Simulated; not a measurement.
# Ag3Ge3H3, RPBE: a self-consistent calculation at fixed positions

Program: an electronic-structure code (development build), plane waves with its own PAW datasets. The cell is a known structure type with other elements put in, at an estimated volume. It was generated, and needn't be a real material.

## Input

Lengths are in Å, energies in eV and positions fractional. Keys for the starting density, mixing and convergence are left out.

```yaml
crystal:
  lattice:
    - [3.09818, 5.366202, 0.0]
    - [-3.09818, 5.366202, 0.0]
    - [0.0, 0.0, 3.654281]
  atoms:
    - { symbol: Ag, position: [0.2498, 0.7502, 0.5] }
    - { symbol: Ag, position: [0.7502, 0.0, 0.5] }
    - { symbol: Ag, position: [0.0, 0.2498, 0.5] }
    - { symbol: Ge, position: [0.0, 0.0, 0.0] }
    - { symbol: Ge, position: [0.3333, 0.3334, 0.5] }
    - { symbol: Ge, position: [0.6667, 0.6666, 0.5] }
    - { symbol: H, position: [0.5825, 0.4175, 0.0] }
    - { symbol: H, position: [0.4175, 0.0, 0.0] }
    - { symbol: H, position: [0.0, 0.5825, 0.0] }
kpoints:
  mp_grid: { grid: [4, 4, 5], shift: [0.0, 0.0, 0.0] }
magnetization:
  spin_polarized: false
scf:
  occupations: { method: gaussian, width: 0.0302 }
  lower_state_search: "off"
hamiltonian:
  pseudopotentials: { kind: paw }
  xc: rpbe
basis:
  ecutwfc: 420
```

## Result

- Free energy: -35735.0226 eV per cell, -3970.5581 eV per atom (its zero depends on the PAW datasets)
- Energy extrapolated to zero smearing: -35735.0202 eV per cell
- Valence electrons: 102
- k-points at the start of the run: 21
- Spin: not polarised

Electrons near each atom are the smooth valence density's integral over a sphere (radii in Å: Ag 1.40, Ge 1.40, H 0.66). The spheres may overlap, only waves up to 11 Å⁻¹ are summed, and the values aren't ionic charges.

| Atom | Electrons |
|---|---|
| Ag 1 | 18.55 |
| Ag 2 | 18.55 |
| Ag 3 | 18.55 |
| Ge 4 | 13.50 |
| Ge 5 | 12.96 |
| Ge 6 | 12.96 |
| H 7 | 0.52 |
| H 8 | 0.52 |
| H 9 | 0.52 |

Long-wave Fourier components of the smooth valence density, as its integral over the cell times exp(-iG·r), in electrons:

| h k l | d, Å | Re | Im |
|---|---|---|---|
| 0 1 0 | 5.366 | 15.9 | 0.00 |
| 1 0 0 | 5.366 | 15.9 | 0.00 |
| 1 1 0 | 5.366 | 15.9 | 0.00 |
| 0 0 1 | 3.654 | -50.9 | 0.00 |
| 1 2 0 | 3.098 | 15.6 | 24.4 |
| 1 -1 0 | 3.098 | 15.6 | 24.4 |
| 2 1 0 | 3.098 | 15.6 | -24.4 |
| 0 1 1 | 3.020 | 6.15 | 0.00 |
| 0 1 -1 | 3.020 | 6.15 | 0.00 |
| 1 0 1 | 3.020 | 6.14 | 0.00 |
| 1 0 -1 | 3.020 | 6.14 | 0.00 |
| 1 1 1 | 3.020 | 6.14 | 0.00 |
| 1 1 -1 | 3.020 | 6.14 | 0.00 |
| 0 2 0 | 2.683 | -10.1 | 0.00 |

This state isn't known to be the ground state.
